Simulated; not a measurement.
# Ag6Ni8P2, a composed functional: a self-consistent calculation at fixed positions

Program: an electronic-structure code (development build), plane waves with its own PAW datasets. The cell is a known structure type with other elements put in, at an estimated volume. It was generated, and needn't be a real material.

## Input

Lengths are in Å, energies in eV and positions fractional. Keys for the starting density, mixing and convergence are left out.

```yaml
crystal:
  lattice:
    - [6.891148, 0.0, 0.0]
    - [0.0, 6.180135, 0.0]
    - [0.0, 0.0, 5.862928]
  atoms:
    - { symbol: Ag, position: [0.0, 0.645, 0.1202] }
    - { symbol: Ag, position: [0.5, 0.355, 0.6202] }
    - { symbol: Ni, position: [0.0, 0.3068, 0.2818] }
    - { symbol: Ni, position: [0.5, 0.6932, 0.7818] }
    - { symbol: Ni, position: [0.0, 0.5781, 0.7234] }
    - { symbol: Ni, position: [0.5, 0.4219, 0.2234] }
    - { symbol: Ni, position: [0.7193, 0.8426, 0.1926] }
    - { symbol: Ni, position: [0.7807, 0.1574, 0.6926] }
    - { symbol: Ni, position: [0.2807, 0.8426, 0.1926] }
    - { symbol: Ni, position: [0.2193, 0.1574, 0.6926] }
    - { symbol: Ag, position: [0.72864, 0.20168, 0.07035] }
    - { symbol: Ag, position: [0.77136, 0.79832, 0.57035] }
    - { symbol: Ag, position: [0.27136, 0.20168, 0.07035] }
    - { symbol: Ag, position: [0.22864, 0.79832, 0.57035] }
    - { symbol: P, position: [0.0, 0.3052, 0.5958] }
    - { symbol: P, position: [0.5, 0.6948, 0.0958] }
kpoints:
  mp_grid: { grid: [3, 3, 3], shift: [0.0, 0.5, 0.5] }
magnetization:
  spin_polarized: false
scf:
  occupations: { method: fermi_dirac }
  lower_state_search: "off"
hamiltonian:
  pseudopotentials: { kind: paw }
  xc:
    exchange: { pbe: { weight: 1.0, kappa: 1.189, mu: 0.2382 } }
    correlation: { pbe: { weight: 1.0, beta: 0.0741 } }
basis:
  ecutwfc: 420
```

## Result

- Free energy: -93947.6909 eV per cell, -5871.7307 eV per atom (its zero depends on the PAW datasets)
- Energy extrapolated to zero smearing: -93947.5843 eV per cell
- Valence electrons: 268
- k-points at the start of the run: 8
- Spin: not polarised

Electrons near each atom are the smooth valence density's integral over a sphere (radii in Å: Ag 1.40, Ni 1.38, P 1.39). The spheres may overlap, only waves up to 11 Å⁻¹ are summed, and the values aren't ionic charges.

| Atom | Electrons |
|---|---|
| Ag 1 | 18.35 |
| Ag 2 | 18.35 |
| Ni 3 | 18.30 |
| Ni 4 | 18.30 |
| Ni 5 | 18.37 |
| Ni 6 | 18.37 |
| Ni 7 | 18.32 |
| Ni 8 | 18.32 |
| Ni 9 | 18.32 |
| Ni 10 | 18.32 |
| Ag 11 | 18.39 |
| Ag 12 | 18.39 |
| Ag 13 | 18.39 |
| Ag 14 | 18.39 |
| P 15 | 7.76 |
| P 16 | 7.76 |

Long-wave Fourier components of the smooth valence density, as its integral over the cell times exp(-iG·r), in electrons:

| h k l | d, Å | Re | Im |
|---|---|---|---|
| 0 1 0 | 6.180 | -7.64 | 0.00 |
| 1 1 0 | 4.601 | 0.00 | 1.83 |
| 1 -1 0 | 4.601 | 0.00 | -1.83 |
| 1 0 1 | 4.465 | -5.88 | -2.67 |
| 1 0 -1 | 4.465 | -5.88 | 2.67 |
| 0 1 1 | 4.253 | 0.46 | -8.71 |
| 0 1 -1 | 4.253 | -0.46 | -8.71 |
| 1 1 1 | 3.619 | -9.04 | 2.23 |
| 1 1 -1 | 3.619 | -9.04 | -2.23 |
| 1 -1 1 | 3.619 | -9.04 | 2.23 |
| 1 -1 -1 | 3.619 | -9.04 | -2.23 |
| 2 0 0 | 3.446 | -16.7 | 0.00 |
| 0 2 0 | 3.090 | -78.9 | 0.00 |
| 2 1 0 | 3.010 | -92.5 | 0.00 |

This state isn't known to be the ground state.
